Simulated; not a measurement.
# Ge2Cs2I6, r2SCAN: a self-consistent calculation at fixed positions

Program: an electronic-structure code (development build), plane waves with its own PAW datasets. The cell is a slab in vacuum. It was generated, and needn't be a real material.

## Input

Lengths are in Å, energies in eV and positions fractional. Keys for the starting density, mixing and convergence are left out.

```yaml
crystal:
  lattice:
    - [5.876764, 0.0, 0.0]
    - [0.132147, 5.822675, 0.0]
    - [0.0, 0.0, 20.643111]
  atoms:
    - { symbol: Ge, position: [0.99793, 0.010427, 0.071265] }
    - { symbol: Ge, position: [0.01327, 0.048673, 0.349705] }
    - { symbol: Cs, position: [0.516863, 0.519988, 0.212807] }
    - { symbol: Cs, position: [0.523959, 0.573489, 0.494065] }
    - { symbol: I, position: [0.011428, 0.044289, 0.205408] }
    - { symbol: I, position: [0.004717, 0.090684, 0.488936] }
    - { symbol: I, position: [0.509201, 0.008377, 0.072093] }
    - { symbol: I, position: [0.493342, 0.028035, 0.354362] }
    - { symbol: I, position: [0.00162, 0.504504, 0.066367] }
    - { symbol: I, position: [0.02424, 0.572526, 0.358547] }
kpoints:
  mp_grid: { grid: [3, 3, 1], shift: [0.0, 0.0, 0.0] }
magnetization:
  spin_polarized: false
scf:
  occupations: { method: methfessel_paxton, width: 0.0348 }
  lower_state_search: "off"
hamiltonian:
  pseudopotentials: { kind: paw }
  xc: r2scan
basis:
  ecutwfc: 500
```

## Result

- Free energy: -65154.4969 eV per cell, -6515.4497 eV per atom (its zero depends on the PAW datasets)
- Energy extrapolated to zero smearing: -65154.4969 eV per cell
- Valence electrons: 148
- k-points at the start of the run: 5
- Spin: not polarised

Electrons near each atom are the smooth valence density's integral over a sphere (radii in Å: Ge 1.40, Cs 1.40, I 1.40). The spheres may overlap, only waves up to 11 Å⁻¹ are summed, and the values aren't ionic charges.

| Atom | Electrons |
|---|---|
| Ge 1 | 12.51 |
| Ge 2 | 12.55 |
| Cs 3 | 6.66 |
| Cs 4 | 6.66 |
| I 5 | 15.12 |
| I 6 | 15.11 |
| I 7 | 15.09 |
| I 8 | 15.11 |
| I 9 | 15.08 |
| I 10 | 15.12 |

Long-wave Fourier components of the smooth valence density, as its integral over the cell times exp(-iG·r), in electrons:

| h k l | d, Å | Re | Im |
|---|---|---|---|
| 0 0 1 | 20.643 | -4.71 | -83.9 |
| 0 0 2 | 10.322 | 20.8 | -0.23 |
| 0 0 3 | 6.881 | 12.8 | -46.9 |
| 1 0 0 | 5.875 | 40.9 | -2.83 |
| 0 1 0 | 5.823 | 39.4 | -9.27 |
| 1 0 1 | 5.651 | -4.97 | -20.3 |
| 1 0 -1 | 5.651 | 0.95 | 25.2 |
| 0 1 1 | 5.604 | -4.94 | -21.4 |
| 0 1 -1 | 5.604 | 3.08 | 27.0 |
| 0 0 4 | 5.161 | -12.8 | -36.6 |
| 1 0 2 | 5.106 | 10.7 | 1.44 |
| 1 0 -2 | 5.106 | 2.76 | 2.85 |
| 0 1 2 | 5.071 | 0.33 | -3.93 |
| 0 1 -2 | 5.071 | 4.38 | -1.05 |

This state isn't known to be the ground state.
